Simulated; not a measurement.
# CuNiSb2Rh, a composed functional: a self-consistent calculation at fixed positions

Program: an electronic-structure code (development build), plane waves with its own PAW datasets. The cell is a crystal's, with a point defect. It was generated, and needn't be a real material.

## Input

Lengths are in Å, energies in eV and positions fractional. Keys for the starting density, mixing and convergence are left out.

```yaml
crystal:
  lattice:
    - [4.248508, -0.031507, -0.022682]
    - [-2.15154, 3.756529, 0.097463]
    - [-0.028769, 0.126134, 5.579441]
  atoms:
    - { symbol: Cu, position: [0.00571, 0.015007, 0.967811] }
    - { symbol: Ni, position: [0.999113, 0.010032, 0.46114] }
    - { symbol: Sb, position: [0.333111, 0.636525, 0.291401] }
    - { symbol: Sb, position: [0.613395, 0.279292, 0.731615] }
    - { symbol: Rh, position: [0.689909, 0.342141, 0.216371] }
kpoints:
  mp_grid: { grid: [5, 5, 3], shift: [0.5, 0.0, 0.5] }
magnetization:
  spin_polarized: false
scf:
  occupations: { method: fermi_dirac }
  lower_state_search: "off"
hamiltonian:
  pseudopotentials: { kind: paw }
  xc: { exchange: r2scan, correlation: pbe }
basis:
  ecutwfc: 500
```

## Result

- Free energy: -31887.5349 eV per cell, -6377.5070 eV per atom (its zero depends on the PAW datasets)
- Energy extrapolated to zero smearing: -31887.4914 eV per cell
- Valence electrons: 84
- k-points at the start of the run: 38
- Spin: not polarised

Electrons near each atom are the smooth valence density's integral over a sphere (radii in Å: Cu 1.40, Ni 1.38, Sb 1.40, Rh 1.40). The spheres may overlap, only waves up to 11 Å⁻¹ are summed, and the values aren't ionic charges.

| Atom | Electrons |
|---|---|
| Cu 1 | 18.47 |
| Ni 2 | 17.66 |
| Sb 3 | 13.42 |
| Sb 4 | 13.09 |
| Rh 5 | 16.62 |

Long-wave Fourier components of the smooth valence density, as its integral over the cell times exp(-iG·r), in electrons:

| h k l | d, Å | Re | Im |
|---|---|---|---|
| 0 0 1 | 5.575 | -0.46 | -14.5 |
| 0 1 0 | 3.738 | 15.1 | -15.3 |
| 1 -1 0 | 3.716 | 14.9 | -7.44 |
| 1 0 0 | 3.671 | 13.2 | 8.88 |
| 0 1 1 | 3.172 | 8.07 | 6.57 |
| 1 -1 -1 | 3.138 | -6.35 | -7.58 |
| 1 0 1 | 3.085 | -1.15 | 4.05 |
| 1 -1 1 | 3.048 | 8.19 | 0.89 |
| 1 0 -1 | 3.047 | 5.37 | 1.71 |
| 0 1 -1 | 3.041 | -4.98 | -12.6 |
| 0 0 2 | 2.787 | -0.01 | 9.85 |
| 0 1 2 | 2.285 | 24.8 | 16.7 |
| 1 -1 -2 | 2.264 | 38.9 | -4.44 |
| 1 0 2 | 2.235 | 38.9 | 4.71 |

This state isn't known to be the ground state.
